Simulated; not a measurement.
# Br4O4Sc4, r2SCAN: a self-consistent calculation at fixed positions

Program: an electronic-structure code (development build), plane waves with its own PAW datasets. The cell is strained, with displaced atoms. It was generated, and needn't be a real material.

## Input

Lengths are in Å, energies in eV and positions fractional. Keys for the starting density, mixing and convergence are left out.

```yaml
crystal:
  lattice:
    - [7.219599, -0.017458, -0.011659]
    - [-0.009722, 3.929707, -0.045157]
    - [-0.014284, -0.099352, 8.562814]
  atoms:
    - { symbol: Br, position: [0.128946, 0.267064, 0.163017] }
    - { symbol: Br, position: [0.628226, 0.254385, 0.159463] }
    - { symbol: Br, position: [0.364346, 0.784379, 0.830194] }
    - { symbol: Br, position: [0.87043, 0.742372, 0.834546] }
    - { symbol: O, position: [0.37571, 0.743527, 0.471614] }
    - { symbol: O, position: [0.869969, 0.72454, 0.471829] }
    - { symbol: O, position: [0.120291, 0.246554, 0.531588] }
    - { symbol: O, position: [0.623586, 0.256839, 0.533269] }
    - { symbol: Sc, position: [0.370411, 0.256666, 0.394407] }
    - { symbol: Sc, position: [0.859506, 0.251094, 0.39058] }
    - { symbol: Sc, position: [0.122918, 0.737791, 0.613727] }
    - { symbol: Sc, position: [0.619834, 0.761456, 0.612142] }
kpoints:
  mp_grid: { grid: [3, 5, 2], shift: [0.5, 0.0, 0.0] }
magnetization:
  spin_polarized: false
scf:
  occupations: { method: fermi_dirac }
  lower_state_search: "off"
hamiltonian:
  pseudopotentials: { kind: paw }
  xc: r2scan
basis:
  ecutwfc: 500
```

## Result

- Free energy: -22034.1503 eV per cell, -1836.1792 eV per atom (its zero depends on the PAW datasets)
- Energy extrapolated to zero smearing: -22034.1503 eV per cell
- Valence electrons: 96
- k-points at the start of the run: 16
- Spin: not polarised

Electrons near each atom are the smooth valence density's integral over a sphere (radii in Å: Br 1.40, O 0.95, Sc 1.40). The spheres may overlap, only waves up to 11 Å⁻¹ are summed, and the values aren't ionic charges.

| Atom | Electrons |
|---|---|
| Br 1 | 6.14 |
| Br 2 | 6.15 |
| Br 3 | 6.19 |
| Br 4 | 6.17 |
| O 5 | 5.79 |
| O 6 | 5.78 |
| O 7 | 5.77 |
| O 8 | 5.80 |
| Sc 9 | 9.80 |
| Sc 10 | 9.84 |
| Sc 11 | 9.81 |
| Sc 12 | 9.83 |

Long-wave Fourier components of the smooth valence density, as the integral over the cell of the density times exp(-iG·r), in electrons:

| h k l | d, Å | Re | Im |
|---|---|---|---|
| 0 0 1 | 8.561 | -40.6 | 1.05 |
| 1 0 0 | 7.220 | -0.50 | 0.35 |
| 1 0 -1 | 5.528 | 0.14 | -0.49 |
| 1 0 1 | 5.510 | 1.27 | -0.08 |
| 0 0 2 | 4.280 | 16.8 | -1.13 |
| 0 1 0 | 3.929 | -1.46 | -0.16 |
| 1 0 -2 | 3.687 | -0.08 | 0.39 |
| 1 0 2 | 3.677 | -0.89 | 0.37 |
| 2 0 0 | 3.610 | -2.15 | -0.16 |
| 0 1 -1 | 3.603 | 28.9 | -1.31 |
| 0 1 1 | 3.540 | -25.6 | 1.38 |
| 1 -1 0 | 3.458 | -2.01 | -0.46 |
| 1 1 0 | 3.444 | -1.13 | -0.09 |
| 2 0 -1 | 3.330 | -8.58 | -1.78 |

This state isn't known to be the ground state.
